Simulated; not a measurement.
# Cu2Ag4O4, PBEsol +U: a self-consistent calculation at fixed positions

Program: an electronic-structure code (development build), plane waves with its own PAW datasets. The cell is a known structure type with other elements put in, at an estimated volume. It was generated, and needn't be a real material.

## Input

Lengths are in Å, energies in eV and positions fractional. Keys for the starting density, mixing and convergence are left out.

```yaml
crystal:
  lattice:
    - [5.91106785, 0.0, 0.0]
    - [-1.47776746, 2.55956945, 0.0]
    - [-1.47776746, 0.85318948, 8.10975365]
  atoms:
    - { symbol: Cu, position: [0.0, 0.0, 0.0], spin: -0.24 }
    - { symbol: Cu, position: [0.5, 0.0, 0.0], spin: -0.24 }
    - { symbol: Ag, position: [0.106975, 0.78605, 0.64185] }
    - { symbol: Ag, position: [0.606975, 0.78605, 0.64185] }
    - { symbol: Ag, position: [0.393025, 0.21395, 0.35815] }
    - { symbol: Ag, position: [0.893025, 0.21395, 0.35815] }
    - { symbol: O, position: [0.187945, 0.62411, 0.12767] }
    - { symbol: O, position: [0.687945, 0.62411, 0.12767] }
    - { symbol: O, position: [0.312055, 0.37589, 0.87233] }
    - { symbol: O, position: [0.812055, 0.37589, 0.87233] }
kpoints:
  mp_grid: { grid: [4, 7, 3], shift: [0.0, 0.0, 0.5] }
magnetization:
  spin_polarized: true
scf:
  occupations: { method: fermi_dirac }
  lower_state_search: "off"
hamiltonian:
  pseudopotentials: { kind: paw }
  xc: pbesol
  hubbard:
    projectors: all-electron-atomic
    sites: [{ species: Cu, l: d, u_eff: 6.05 }]
basis:
  ecutwfc: 420
```

## Result

- Free energy: -45499.3913 eV per cell, -4549.9391 eV per atom (its zero depends on the PAW datasets)
- Valence electrons: 138
- Spin: collinear
- Total spin moment of the cell: about -2.9 μB

Electrons near each atom are the smooth valence density's integral over a sphere (radii in Å: Cu 1.40, Ag 1.40, O 0.95). The spheres may overlap, only waves up to 11 Å⁻¹ are summed, and the values aren't ionic charges. The spin moments are the program's own, from other spheres that don't overlap.

| Atom | Electrons | Spin moment, μB |
|---|---|---|
| Cu 1 | 19.33 | -0.60 |
| Cu 2 | 19.33 | -0.60 |
| Ag 3 | 17.97 | -0.02 |
| Ag 4 | 17.97 | -0.02 |
| Ag 5 | 17.97 | -0.02 |
| Ag 6 | 17.97 | -0.02 |
| O 7 | 5.53 | -0.37 |
| O 8 | 5.53 | -0.37 |
| O 9 | 5.53 | -0.37 |
| O 10 | 5.53 | -0.37 |

Long-wave Fourier components of the smooth valence density, as its integral over the cell times exp(-iG·r), in electrons:

| h k l | d, Å | Re | Im |
|---|---|---|---|
| 0 0 1 | 8.110 | 7.55 | 0.00 |
| 0 0 2 | 4.055 | 19.2 | 0.00 |
| 0 0 3 | 2.703 | 56.7 | 0.00 |
| 0 1 0 | 2.546 | 25.6 | 0.00 |
| 2 -1 -1 | 2.546 | 25.6 | 0.00 |
| 2 0 0 | 2.546 | 25.6 | 0.00 |
| 0 1 1 | 2.505 | -12.3 | 0.00 |
| 2 -1 0 | 2.505 | -12.3 | 0.00 |
| 2 0 -1 | 2.505 | -12.4 | 0.00 |
| 0 1 -1 | 2.359 | 36.2 | 0.00 |
| 2 -1 -2 | 2.359 | 36.2 | 0.00 |
| 2 0 1 | 2.359 | 36.2 | 0.00 |
| 0 1 2 | 2.265 | 70.3 | 0.00 |
| 2 -1 1 | 2.265 | 70.3 | 0.00 |

This state isn't known to be the ground state.
